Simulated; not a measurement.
# As12Ir4, r2SCAN: a self-consistent calculation at fixed positions

Program: an electronic-structure code (development build), plane waves with its own PAW datasets. The cell is a known structure type with other elements put in, then strained and with its atoms displaced. It was generated, and needn't be a real material.

## Input

Lengths are in Å, energies in eV and positions fractional. Keys for the starting density, mixing and convergence are left out.

```yaml
crystal:
  lattice:
    - [-4.285732, 4.480044, 4.402728]
    - [4.214271, -4.402864, 4.254087]
    - [4.193163, 4.310295, -4.325548]
  atoms:
    - { symbol: As, position: [0.497999, 0.167814, 0.337879] }
    - { symbol: As, position: [0.795106, 0.154564, 0.644933] }
    - { symbol: As, position: [0.505687, 0.838312, 0.666744] }
    - { symbol: As, position: [0.169445, 0.834357, 0.327972] }
    - { symbol: As, position: [0.330194, 0.489486, 0.15863] }
    - { symbol: As, position: [0.66226, 0.820794, 0.165223] }
    - { symbol: As, position: [0.670195, 0.505178, 0.872986] }
    - { symbol: As, position: [0.335178, 0.188675, 0.840617] }
    - { symbol: As, position: [0.173814, 0.340175, 0.504431] }
    - { symbol: As, position: [0.148763, 0.64437, 0.805396] }
    - { symbol: As, position: [0.852967, 0.649237, 0.501405] }
    - { symbol: As, position: [0.849579, 0.345812, 0.191054] }
    - { symbol: Ir, position: [0.516419, 0.499522, 0.504725] }
    - { symbol: Ir, position: [0.982283, 0.970382, 0.46278] }
    - { symbol: Ir, position: [0.489746, 0.000124, 0.987844] }
    - { symbol: Ir, position: [0.987098, 0.505305, 0.994391] }
kpoints:
  mp_grid: { grid: [3, 3, 3], shift: [0.0, 0.0, 0.5] }
magnetization:
  spin_polarized: false
scf:
  occupations: { method: fermi_dirac }
  lower_state_search: "off"
hamiltonian:
  pseudopotentials: { kind: paw }
  xc: r2scan
basis:
  ecutwfc: 500
```

## Result

- Free energy: -106174.4252 eV per cell, -6635.9016 eV per atom (its zero depends on the PAW datasets)
- Energy extrapolated to zero smearing: -106174.4225 eV per cell
- Valence electrons: 248
- k-points at the start of the run: 14
- Spin: not polarised

Electrons near each atom are the smooth valence density's integral over a sphere (radii in Å: As 1.40, Ir 1.40). The spheres may overlap, only waves up to 11 Å⁻¹ are summed, and the values aren't ionic charges.

| Atom | Electrons |
|---|---|
| As 1 | 14.35 |
| As 2 | 14.10 |
| As 3 | 14.26 |
| As 4 | 14.42 |
| As 5 | 14.04 |
| As 6 | 14.28 |
| As 7 | 14.27 |
| As 8 | 14.10 |
| As 9 | 14.08 |
| As 10 | 14.17 |
| As 11 | 14.25 |
| As 12 | 14.15 |
| Ir 13 | 16.41 |
| Ir 14 | 16.46 |
| Ir 15 | 16.35 |
| Ir 16 | 16.53 |

Long-wave Fourier components of the smooth valence density, as its integral over the cell times exp(-iG·r), in electrons:

| h k l | d, Å | Re | Im |
|---|---|---|---|
| 1 0 0 | 6.221 | -13.3 | 3.70 |
| 1 -1 0 | 6.140 | -15.2 | -6.88 |
| 0 1 -1 | 6.113 | -15.2 | 1.77 |
| 1 0 -1 | 6.080 | -16.1 | 3.36 |
| 0 0 1 | 6.010 | -14.5 | -3.69 |
| 0 1 0 | 5.981 | -18.9 | 1.69 |
| 1 -1 1 | 4.394 | -43.1 | -6.41 |
| 1 1 -1 | 4.327 | -44.4 | -1.62 |
| 1 -1 -1 | 4.203 | -37.8 | 4.39 |
| 2 -1 0 | 3.609 | -13.4 | -7.31 |
| 2 0 -1 | 3.578 | -14.3 | 4.25 |
| 1 -2 1 | 3.546 | -14.4 | 0.69 |
| 1 0 1 | 3.536 | -11.7 | -6.65 |
| 2 -1 -1 | 3.527 | -14.5 | 3.98 |

This state isn't known to be the ground state.
